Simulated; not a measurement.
# F4Cs2Pd, HSE06: a self-consistent calculation at fixed positions

Program: an electronic-structure code (development build), plane waves with its own PAW datasets. The cell is a known structure type with other elements put in, then strained and with its atoms displaced. It was generated, and needn't be a real material.

## Input

Lengths are in Å, energies in eV and positions fractional. Keys for the starting density, mixing and convergence are left out.

```yaml
crystal:
  lattice:
    - [0.02539, 4.545535, -0.006111]
    - [4.460321, 0.02539, -0.070137]
    - [2.351499, 2.294929, -6.856926]
  atoms:
    - { symbol: F, position: [0.152528, 0.124095, 0.70751] }
    - { symbol: F, position: [0.872383, 0.850752, 0.304705] }
    - { symbol: Cs, position: [0.364151, 0.425599, 0.276184] }
    - { symbol: Cs, position: [0.693041, 0.659344, 0.707666] }
    - { symbol: F, position: [0.470965, 0.013287, 0.008724] }
    - { symbol: F, position: [0.989194, 0.511001, 0.981811] }
    - { symbol: Pd, position: [0.00337, 0.012237, 0.007248] }
kpoints:
  mp_grid: { grid: [3, 3, 2], shift: [0, 0, 0] }
magnetization:
  spin_polarized: false
scf:
  occupations: { method: fermi_dirac }
hamiltonian:
  pseudopotentials: { kind: paw }
  xc: hse06
basis:
  ecutwfc: 420
```

## Result

The hybrid ran on the mesh above. Its free energy and density were then corrected to a 4×4×3 mesh, by adding the change that a PBE run showed between the two meshes.

- Free energy: -21562.2711 eV per cell, -3080.3244 eV per atom (its zero depends on the PAW datasets)
- Valence electrons: 64
- k-points at the start of the run: 10
- Spin: not polarised

Electrons near each atom are the smooth valence density's integral over a sphere (radii in Å: F 0.96, Cs 1.40, Pd 1.40). The spheres may overlap, only waves up to 11 Å⁻¹ are summed, and the values aren't ionic charges.

| Atom | Electrons |
|---|---|
| F 1 | 6.70 |
| F 2 | 6.72 |
| Cs 3 | 6.72 |
| Cs 4 | 6.72 |
| F 5 | 6.73 |
| F 6 | 6.73 |
| Pd 7 | 17.12 |

Long-wave Fourier components of the smooth valence density, as its integral over the cell times exp(-iG·r), in electrons:

| h k l | d, Å | Re | Im |
|---|---|---|---|
| 0 0 1 | 6.816 | 22.7 | -0.31 |
| 1 0 1 | 4.315 | 13.5 | -0.43 |
| 1 0 0 | 4.309 | 17.2 | -0.72 |
| 0 1 1 | 4.278 | 15.7 | -1.54 |
| 0 1 0 | 4.199 | 15.1 | 1.43 |
| 0 0 2 | 3.408 | 7.71 | -0.44 |
| 0 1 2 | 3.234 | 7.38 | -5.17 |
| 1 0 2 | 3.218 | 6.58 | 1.16 |
| 1 0 -1 | 3.210 | 7.98 | -2.35 |
| 1 1 1 | 3.201 | 18.1 | -5.64 |
| 1 -1 0 | 3.165 | 18.4 | -2.83 |
| 0 1 -1 | 3.133 | 6.76 | -2.38 |
| 1 1 2 | 2.925 | -5.68 | -2.46 |
| 1 -1 -1 | 2.894 | -5.71 | -0.39 |

This state isn't known to be the ground state.
